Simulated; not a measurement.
# I6Cs2Cu, a composed functional: a self-consistent calculation at fixed positions

Program: an electronic-structure code (development build), plane waves with its own PAW datasets. The cell is a known structure type with other elements put in, then strained and with its atoms displaced. It was generated, and needn't be a real material.

## Input

Lengths are in Å, energies in eV and positions fractional. Keys for the starting density, mixing and convergence are left out.

```yaml
crystal:
  lattice:
    - [-3.806266, 3.786154, 5.217298]
    - [4.088961, -3.967381, 5.545564]
    - [4.065923, 4.227038, -5.345532]
  atoms:
    - { symbol: I, position: [0.203438, 0.204023, 0.0056] }
    - { symbol: I, position: [0.802557, 0.799806, 0.998461] }
    - { symbol: I, position: [0.212625, 0.188861, 0.392254] }
    - { symbol: I, position: [0.19771, 0.806049, 0.989605] }
    - { symbol: I, position: [0.801597, 0.801176, 0.609662] }
    - { symbol: I, position: [0.79923, 0.192457, 0.996025] }
    - { symbol: Cs, position: [0.747047, 0.246652, 0.494877] }
    - { symbol: Cs, position: [0.241734, 0.74151, 0.490149] }
    - { symbol: Cu, position: [0.001431, 0.996458, 0.995208] }
kpoints:
  mp_grid: { grid: [2, 2, 2], shift: [0, 0, 0] }
magnetization:
  spin_polarized: false
scf:
  occupations: { method: fermi_dirac }
hamiltonian:
  pseudopotentials: { kind: paw }
  xc: { exchange: pbe, correlation: pbe, exx: { coeff: 0.303 } }
basis:
  ecutwfc: 420
```

## Result

The hybrid ran on the mesh above. Its free energy and density were then corrected to a 3×3×3 mesh, by adding the change that a PBE run showed between the two meshes.

- Free energy: -63075.9831 eV per cell, -7008.4426 eV per atom (its zero depends on the PAW datasets)
- Valence electrons: 139
- k-points at the start of the run: 8
- Spin: not polarised

Electrons near each atom are the smooth valence density's integral over a sphere (radii in Å: I 1.40, Cs 1.40, Cu 1.40). The spheres may overlap, only waves up to 11 Å⁻¹ are summed, and the values aren't ionic charges.

| Atom | Electrons |
|---|---|
| I 1 | 15.40 |
| I 2 | 15.41 |
| I 3 | 15.28 |
| I 4 | 15.43 |
| I 5 | 15.32 |
| I 6 | 15.36 |
| Cs 7 | 6.69 |
| Cs 8 | 6.70 |
| Cu 9 | 20.93 |

Long-wave Fourier components of the smooth valence density, as its integral over the cell times exp(-iG·r), in electrons:

| h k l | d, Å | Re | Im |
|---|---|---|---|
| 0 1 0 | 6.656 | 47.4 | 0.64 |
| 0 1 -1 | 6.527 | 48.0 | -0.21 |
| 1 0 -1 | 6.328 | 47.8 | -1.50 |
| 1 0 0 | 6.310 | 44.5 | -0.61 |
| 0 0 1 | 5.899 | 40.1 | 1.00 |
| 1 -1 0 | 5.524 | 39.5 | -2.99 |
| 1 1 -1 | 5.374 | 38.7 | -1.26 |
| 1 -1 -1 | 4.067 | 12.3 | 0.78 |
| 1 -1 1 | 3.999 | 10.6 | 0.64 |
| 1 1 0 | 3.996 | 9.57 | 2.14 |
| 0 2 -1 | 3.973 | 11.4 | 3.06 |
| 1 1 -2 | 3.949 | 11.5 | -2.68 |
| 2 0 -1 | 3.742 | 9.20 | -1.54 |
| 0 1 1 | 3.554 | 9.78 | 0.54 |

This state isn't known to be the ground state.
